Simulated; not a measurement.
# TmRh, PBEsol +U with spin-orbit coupling: a self-consistent calculation at fixed positions

Program: an electronic-structure code (development build), plane waves with its own PAW datasets. The cell is a crystal's, with a point defect. It was generated, and needn't be a real material.

## Input

Lengths are in Å, energies in eV and positions fractional. Keys for the starting density, mixing and convergence are left out.

```yaml
crystal:
  lattice:
    - [0.014606, 2.607587, 2.620441]
    - [2.563122, 0.024941, 2.610107]
    - [2.576161, 2.610293, 0.011901]
  atoms:
    - { symbol: Tm, position: [0.504737, 0.500851, 0.493099], spin: 2, spin_axis: [0.70243, 0.71174, 0.00325] }
    - { symbol: Rh, position: [0.997691, 0.994471, 0.0097], spin: 1, spin_axis: [0.70243, 0.71174, 0.00325] }
kpoints:
  mp_grid: { grid: [6, 6, 6], shift: [0.0, 0.5, 0.0] }
magnetization:
  noncollinear: true
  spin_orbit: true
scf:
  occupations: { method: methfessel_paxton, width: 0.0161 }
hamiltonian:
  pseudopotentials: { kind: paw_fr }
  xc: pbesol
  hubbard:
    projectors: all-electron-ortho-atomic
    sites:
      - { species: Rh, l: d, u: 2.23, j: 0.61 }
      - { species: Tm, l: f, u: 5.18, j: 0.81 }
basis:
  ecutwfc: 420
```

## Result

- Free energy: -19150.2495 eV per cell, -9575.1247 eV per atom (its zero depends on the PAW datasets)
- Energy extrapolated to zero smearing: -19150.2495 eV per cell
- Valence electrons: 40
- k-points at the start of the run: 216
- Spin: spinor wavefunctions, with every site's spin moment under 0.01 μB

Electrons near each atom are the smooth valence density's integral over a sphere (radii in Å: Tm 1.40, Rh 1.40). The spheres may overlap, only waves up to 11 Å⁻¹ are summed, and the values aren't ionic charges.

| Atom | Electrons |
|---|---|
| Tm 1 | 21.24 |
| Rh 2 | 16.77 |

Eigenvalues of the Hubbard occupation matrices (spin and orbital together):

- Tm 1 4f: 0.02 0.02 1.00 1.00 1.00 1.00 1.00 1.00 1.00 1.00 1.00 1.00 1.00 1.00
- Rh 2 4d: 0.83 0.83 0.84 0.84 0.84 0.84 0.89 0.89 0.89 0.89

Long-wave Fourier components of the smooth valence density, as its integral over the cell times exp(-iG·r), in electrons:

| h k l | d, Å | Re | Im |
|---|---|---|---|
| 1 1 1 | 3.010 | -4.79 | -0.26 |
| 0 0 1 | 2.991 | -4.80 | -1.34 |
| 1 0 0 | 2.987 | -4.79 | 0.62 |
| 0 1 0 | 2.971 | -4.80 | 0.46 |
| 1 1 0 | 2.609 | 23.7 | -0.03 |
| 1 0 1 | 2.596 | 23.6 | -0.25 |
| 0 1 1 | 2.562 | 23.3 | 0.29 |
| 2 1 1 | 1.848 | 16.4 | -0.21 |
| 1 1 2 | 1.833 | 16.2 | 0.11 |
| 0 1 -1 | 1.833 | 16.1 | 0.05 |
| 1 2 1 | 1.829 | 16.1 | 0.16 |
| 1 0 -1 | 1.828 | 16.1 | -0.32 |
| 1 -1 0 | 1.814 | 15.9 | -0.36 |
| 2 2 1 | 1.576 | -4.35 | 0.38 |

This state isn't known to be the ground state. An open f shell has many self-consistent states, and a run often ends in a higher one.
